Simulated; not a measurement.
# YCl6LiCs2, PBE: a self-consistent calculation at fixed positions

Program: an electronic-structure code (development build), plane waves with its own PAW datasets. The cell is a slab in vacuum. It was generated, and needn't be a real material.

## Input

Lengths are in Å, energies in eV and positions fractional. Keys for the starting density, mixing and convergence are left out.

```yaml
crystal:
  lattice:
    - [7.441952, 0.0, 0.0]
    - [-3.736267, 6.438318, 0.0]
    - [0.0, 0.0, 18.896482]
  atoms:
    - { symbol: "Y", position: [0.799151, 0.222366, 0.20816] }
    - { symbol: Cl, position: [0.987616, 0.54824, 0.283244] }
    - { symbol: Cl, position: [0.941261, 0.018237, 0.281795] }
    - { symbol: Cl, position: [0.61999, 0.872235, 0.13011] }
    - { symbol: Cl, position: [0.639046, 0.367391, 0.11692] }
    - { symbol: Cl, position: [0.143001, 0.383895, 0.118348] }
    - { symbol: Cl, position: [0.454259, 0.036132, 0.279862] }
    - { symbol: Li, position: [0.462425, 0.553782, 0.037549] }
    - { symbol: Cs, position: [0.479192, 0.545522, 0.274466] }
    - { symbol: Cs, position: [0.100737, 0.853244, 0.122125] }
kpoints:
  mp_grid: { grid: [3, 3, 1], shift: [0.0, 0.0, 0.0] }
magnetization:
  spin_polarized: false
scf:
  occupations: { method: fermi_dirac }
  lower_state_search: "off"
hamiltonian:
  pseudopotentials: { kind: paw }
  xc: pbe
basis:
  ecutwfc: 420
```

## Result

- Free energy: -21891.5048 eV per cell, -2189.1505 eV per atom (its zero depends on the PAW datasets)
- Energy extrapolated to zero smearing: -21891.5048 eV per cell
- Valence electrons: 74
- k-points at the start of the run: 5
- Spin: not polarised

Electrons near each atom are the smooth valence density's integral over a sphere (radii in Å: Y 1.40, Cl 1.28, Li 1.40, Cs 1.40). The spheres may overlap, only waves up to 11 Å⁻¹ are summed, and the values aren't ionic charges.

| Atom | Electrons |
|---|---|
| Y 1 | 8.84 |
| Cl 2 | 6.23 |
| Cl 3 | 6.22 |
| Cl 4 | 6.23 |
| Cl 5 | 6.24 |
| Cl 6 | 6.22 |
| Cl 7 | 6.22 |
| Li 8 | 2.28 |
| Cs 9 | 6.68 |
| Cs 10 | 6.67 |

Long-wave Fourier components of the smooth valence density, as its integral over the cell times exp(-iG·r), in electrons:

| h k l | d, Å | Re | Im |
|---|---|---|---|
| 0 0 1 | 18.896 | 21.1 | -60.5 |
| 0 0 2 | 9.448 | -31.1 | -23.9 |
| 1 -1 0 | 6.450 | -5.88 | 5.13 |
| 0 1 0 | 6.438 | -1.14 | -5.21 |
| 1 0 0 | 6.437 | 0.62 | 8.12 |
| 0 0 3 | 6.299 | -7.75 | 6.90 |
| 1 -1 1 | 6.104 | 4.06 | 8.49 |
| 1 -1 -1 | 6.104 | -4.70 | -4.89 |
| 0 1 1 | 6.094 | -7.86 | -2.17 |
| 0 1 -1 | 6.094 | 2.85 | -0.52 |
| 1 0 1 | 6.093 | 6.99 | -0.11 |
| 1 0 -1 | 6.093 | -9.22 | 3.26 |
| 1 -1 2 | 5.327 | 9.66 | -0.35 |
| 1 -1 -2 | 5.327 | 4.86 | -5.76 |

This state isn't known to be the ground state.
